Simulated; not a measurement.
# LuCu2O4, LDA with spin-orbit coupling: a self-consistent calculation at fixed positions

Program: an electronic-structure code (development build), plane waves with its own PAW datasets. The cell is a known structure type with other elements put in, at an estimated volume. It was generated, and needn't be a real material.

## Input

Lengths are in Å, energies in eV and positions fractional. Keys for the starting density, mixing and convergence are left out.

```yaml
crystal:
  lattice:
    - [3.465932, 0.0, 0.0]
    - [-1.732966, 3.001589, 0.0]
    - [0.0, -2.001056, 8.488714]
  atoms:
    - { symbol: Lu, position: [0.0, 0.0, 0.0] }
    - { symbol: Cu, position: [0.21518, 0.43036, 0.64554], spin: 1, spin_axis: [0.0, -0.22944, 0.97332] }
    - { symbol: Cu, position: [0.78482, 0.56964, 0.35446], spin: 1, spin_axis: [0.0, -0.22944, 0.97332] }
    - { symbol: O, position: [0.1281, 0.2562, 0.3843] }
    - { symbol: O, position: [0.8719, 0.7438, 0.6157] }
    - { symbol: O, position: [0.2926, 0.5852, 0.8778] }
    - { symbol: O, position: [0.7074, 0.4148, 0.1222] }
kpoints:
  mp_grid: { grid: [6, 6, 2], shift: [0.0, 0.5, 0.5] }
magnetization:
  noncollinear: true
  spin_orbit: true
scf:
  occupations: { method: fermi_dirac }
hamiltonian:
  pseudopotentials: { kind: paw_fr }
  xc: lda
basis:
  ecutwfc: 420
```

## Result

- Free energy: -29842.8895 eV per cell, -4263.2699 eV per atom (its zero depends on the PAW datasets)
- Energy extrapolated to zero smearing: -29842.8091 eV per cell
- Valence electrons: 87
- k-points at the start of the run: 21
- Spin: spinor wavefunctions, with every site's spin moment under 0.01 μB

Electrons near each atom are the smooth valence density's integral over a sphere (radii in Å: Lu 1.40, Cu 1.40, O 0.95). The spheres may overlap, only waves up to 11 Å⁻¹ are summed, and the values aren't ionic charges.

| Atom | Electrons |
|---|---|
| Lu 1 | 23.11 |
| Cu 2 | 18.78 |
| Cu 3 | 18.78 |
| O 4 | 5.51 |
| O 5 | 5.51 |
| O 6 | 5.66 |
| O 7 | 5.66 |

Long-wave Fourier components of the smooth valence density, as its integral over the cell times exp(-iG·r), in electrons:

| h k l | d, Å | Re | Im |
|---|---|---|---|
| 0 0 1 | 8.489 | 0.98 | 0.00 |
| 0 0 2 | 4.244 | 13.4 | 0.00 |
| 0 1 -1 | 2.981 | 27.1 | 0.00 |
| 1 0 0 | 2.981 | 27.1 | 0.00 |
| 1 -1 0 | 2.981 | 27.1 | 0.00 |
| 0 1 0 | 2.921 | -16.8 | 0.00 |
| 1 0 -1 | 2.921 | -16.8 | 0.00 |
| 1 -1 1 | 2.921 | -16.8 | 0.00 |
| 0 0 3 | 2.830 | 41.6 | 0.00 |
| 0 1 -2 | 2.715 | 29.6 | 0.00 |
| 1 0 1 | 2.715 | 29.6 | 0.00 |
| 1 -1 -1 | 2.715 | 29.6 | 0.00 |
| 0 1 1 | 2.586 | 26.7 | 0.00 |
| 1 0 -2 | 2.586 | 26.7 | 0.00 |

This state isn't known to be the ground state.
